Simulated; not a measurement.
# PtGa2, PBEsol: a self-consistent calculation at fixed positions

Program: an electronic-structure code (development build), plane waves with its own PAW datasets. The cell is a known structure type with other elements put in, then strained and with its atoms displaced. It was generated, and needn't be a real material.

## Input

Lengths are in Å, energies in eV and positions fractional. Keys for the starting density, mixing and convergence are left out.

```yaml
crystal:
  lattice:
    - [4.208843, -0.003557, -0.064136]
    - [-0.003557, 4.200322, 0.031526]
    - [-0.04225, 0.020768, 2.799354]
  atoms:
    - { symbol: Pt, position: [0.068501, 0.017061, 0.054916] }
    - { symbol: Ga, position: [0.934376, 0.57407, 0.55928] }
    - { symbol: Ga, position: [0.571922, 0.023783, 0.496199] }
kpoints:
  mp_grid: { grid: [4, 4, 6], shift: [0.0, 0.5, 0.5] }
magnetization:
  spin_polarized: false
scf:
  occupations: { method: fermi_dirac }
  lower_state_search: "off"
hamiltonian:
  pseudopotentials: { kind: paw }
  xc: pbesol
basis:
  ecutwfc: 420
```

## Result

- Free energy: -19870.4493 eV per cell, -6623.4831 eV per atom (its zero depends on the PAW datasets)
- Energy extrapolated to zero smearing: -19870.4246 eV per cell
- Valence electrons: 44
- k-points at the start of the run: 48
- Spin: not polarised

Electrons near each atom are the smooth valence density's integral over a sphere (radii in Å: Pt 1.40, Ga 1.40). The spheres may overlap, only waves up to 11 Å⁻¹ are summed, and the values aren't ionic charges.

| Atom | Electrons |
|---|---|
| Pt 1 | 17.42 |
| Ga 2 | 12.41 |
| Ga 3 | 12.43 |

Long-wave Fourier components of the smooth valence density, as its integral over the cell times exp(-iG·r), in electrons:

| h k l | d, Å | Re | Im |
|---|---|---|---|
| 1 0 0 | 4.207 | 12.7 | 3.08 |
| 0 1 0 | 4.200 | 14.7 | 1.72 |
| 1 -1 0 | 2.974 | -4.12 | -7.70 |
| 1 1 0 | 2.970 | -7.14 | 0.09 |
| 0 0 1 | 2.798 | -7.20 | -0.52 |
| 1 0 -1 | 2.363 | 9.66 | -9.84 |
| 0 1 1 | 2.345 | 4.80 | -8.38 |
| 0 1 -1 | 2.313 | 7.82 | 2.53 |
| 1 0 1 | 2.298 | 4.96 | -9.08 |
| 2 0 0 | 2.104 | 13.8 | -5.46 |
| 0 2 0 | 2.100 | 17.9 | -9.28 |
| 1 -1 -1 | 2.071 | 15.7 | 4.62 |
| 1 1 -1 | 2.048 | 18.9 | -3.13 |
| 1 1 1 | 2.026 | 16.4 | -11.7 |

This state isn't known to be the ground state.
